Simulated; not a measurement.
# Pr2S4Rb2, r2SCAN with spin-orbit coupling: a self-consistent calculation at fixed positions

Program: an electronic-structure code (development build), plane waves with its own PAW datasets. The cell is a known structure type with other elements put in, at an estimated volume. It was generated, and needn't be a real material.

## Input

Lengths are in Å, energies in eV and positions fractional. Keys for the starting density, mixing and convergence are left out.

```yaml
crystal:
  lattice:
    - [2.151415, 3.726366, 0.0]
    - [-4.302832, 4.968488, 7.655484]
    - [2.151415, 1.242122, 7.655484]
  atoms:
    - { symbol: Pr, position: [0.25, 0.25, 0.25], spin: 2, spin_axis: [0.26731, 0.15433, 0.95117] }
    - { symbol: Pr, position: [0.75, 0.75, 0.75], spin: 2, spin_axis: [0.26731, 0.15433, 0.95117] }
    - { symbol: S, position: [0.14945, 0.61685, 0.08425] }
    - { symbol: S, position: [0.64945, 0.11685, 0.58425] }
    - { symbol: S, position: [0.35055, 0.88315, 0.41575] }
    - { symbol: S, position: [0.85055, 0.38315, 0.91575] }
    - { symbol: Rb, position: [0.0, 0.0, 0.0] }
    - { symbol: Rb, position: [0.5, 0.5, 0.5] }
kpoints:
  mp_grid: { grid: [4, 3, 3], shift: [0.0, 0.5, 0.0] }
magnetization:
  noncollinear: true
  spin_orbit: true
scf:
  occupations: { method: fermi_dirac, width: 0.0216 }
hamiltonian:
  pseudopotentials: { kind: paw_fr }
  xc: r2scan
basis:
  ecutwfc: 500
```

## Result

- Free energy: -24053.8866 eV per cell, -3006.7358 eV per atom (its zero depends on the PAW datasets)
- Energy extrapolated to zero smearing: -24053.8866 eV per cell
- Valence electrons: 68
- k-points at the start of the run: 19
- Spin: spinor wavefunctions
- Total spin moment of the cell: about (1.1, 0.6, 3.8) μB

Electrons near each atom are the smooth valence density's integral over a sphere (radii in Å: Pr 1.40, S 1.32, Rb 1.40). The spheres may overlap, only waves up to 11 Å⁻¹ are summed, and the values aren't ionic charges. The spin moments are the program's own, under a smooth weight round each atom that overlaps its neighbours', so an atom can show some of a neighbour's spin and they needn't add up to the total.

| Atom | Electrons | Spin moment (x, y, z), μB |
|---|---|---|
| Pr 1 | 10.28 | 0.51, 0.29, 1.80 |
| Pr 2 | 10.28 | 0.51, 0.29, 1.80 |
| S 3 | 5.35 | -0.01, -0.01, -0.03 |
| S 4 | 5.35 | -0.01, -0.01, -0.03 |
| S 5 | 5.35 | -0.01, -0.01, -0.03 |
| S 6 | 5.35 | -0.01, -0.01, -0.03 |
| Rb 7 | 7.48 | 0.00, 0.00, 0.00 |
| Rb 8 | 7.48 | 0.00, 0.00, 0.00 |

Long-wave Fourier components of the smooth valence density, as its integral over the cell times exp(-iG·r), in electrons:

| h k l | d, Å | Re | Im |
|---|---|---|---|
| 0 1 1 | 7.655 | -13.2 | 0.00 |
| 0 2 2 | 3.828 | 13.1 | 0.00 |
| 1 1 0 | 3.678 | -2.19 | 0.00 |
| 0 2 0 | 3.678 | -2.19 | 0.00 |
| 1 0 1 | 3.678 | -2.19 | 0.00 |
| 1 2 1 | 3.544 | 10.2 | 0.00 |
| 0 1 -1 | 3.544 | 10.2 | 0.00 |
| 1 -1 0 | 3.544 | 10.2 | 0.00 |
| 1 0 -1 | 3.126 | 31.3 | 0.00 |
| 0 3 1 | 3.126 | 31.3 | 0.00 |
| 1 1 2 | 3.126 | 31.3 | 0.00 |
| 1 3 2 | 2.894 | 2.25 | 0.00 |
| 0 0 2 | 2.894 | 2.25 | 0.00 |
| 1 -2 -1 | 2.894 | 2.20 | 0.00 |

This state isn't known to be the ground state. An open f shell has many self-consistent states, and a run often ends in a higher one.
